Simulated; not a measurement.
# La4Ag2Ta2, r2SCAN: a self-consistent calculation at fixed positions

Program: an electronic-structure code (development build), plane waves with its own PAW datasets. The cell is a known structure type with other elements put in, at an estimated volume. It was generated, and needn't be a real material.

## Input

Lengths are in Å, energies in eV and positions fractional. Keys for the starting density, mixing and convergence are left out.

```yaml
crystal:
  lattice:
    - [4.697471, 3.933263, 0.0]
    - [4.697471, -3.933263, 0.0]
    - [0.0, 0.0, -5.974712]
  atoms:
    - { symbol: La, position: [0.683, 0.963, 0.722] }
    - { symbol: La, position: [0.317, 0.037, 0.222] }
    - { symbol: La, position: [0.963, 0.683, 0.278] }
    - { symbol: La, position: [0.037, 0.317, 0.778] }
    - { symbol: Ag, position: [0.5052, 0.5052, 0.0] }
    - { symbol: Ag, position: [0.4948, 0.4948, 0.5] }
    - { symbol: Ta, position: [0.2158, 0.7842, 0.75] }
    - { symbol: Ta, position: [0.7842, 0.2158, 0.25] }
kpoints:
  mp_grid: { grid: [3, 3, 3], shift: [0.0, 0.0, 0.5] }
magnetization:
  spin_polarized: false
scf:
  occupations: { method: fermi_dirac }
  lower_state_search: "off"
hamiltonian:
  pseudopotentials: { kind: paw }
  xc: r2scan
basis:
  ecutwfc: 500
```

## Result

- Free energy: -60152.3409 eV per cell, -7519.0426 eV per atom (its zero depends on the PAW datasets)
- Energy extrapolated to zero smearing: -60152.1954 eV per cell
- Valence electrons: 108
- k-points at the start of the run: 8
- Spin: not polarised

Electrons near each atom are the smooth valence density's integral over a sphere (radii in Å: La 1.40, Ag 1.40, Ta 1.40). The spheres may overlap, only waves up to 11 Å⁻¹ are summed, and the values aren't ionic charges.

| Atom | Electrons |
|---|---|
| La 1 | 8.27 |
| La 2 | 8.27 |
| La 3 | 8.27 |
| La 4 | 8.27 |
| Ag 5 | 18.19 |
| Ag 6 | 18.19 |
| Ta 7 | 11.10 |
| Ta 8 | 11.10 |

Long-wave Fourier components of the smooth valence density, as its integral over the cell times exp(-iG·r), in electrons:

| h k l | d, Å | Re | Im |
|---|---|---|---|
| 0 1 0 | 6.031 | -20.1 | 0.00 |
| 1 0 0 | 6.031 | -20.1 | 0.00 |
| 1 1 0 | 4.697 | 34.2 | 0.00 |
| 0 1 1 | 4.245 | -9.16 | -1.51 |
| 0 1 -1 | 4.245 | 9.16 | -1.51 |
| 1 0 1 | 4.245 | 9.16 | -1.51 |
| 1 0 -1 | 4.245 | -9.16 | -1.51 |
| 1 -1 0 | 3.933 | 9.78 | 0.00 |
| 1 1 1 | 3.693 | 0.00 | -4.90 |
| 1 1 -1 | 3.693 | 0.00 | -4.90 |
| 1 -1 1 | 3.285 | -11.5 | 0.00 |
| 1 -1 -1 | 3.285 | 11.5 | 0.00 |
| 0 2 0 | 3.016 | 15.4 | 0.00 |
| 2 0 0 | 3.016 | 15.4 | 0.00 |

This state isn't known to be the ground state.
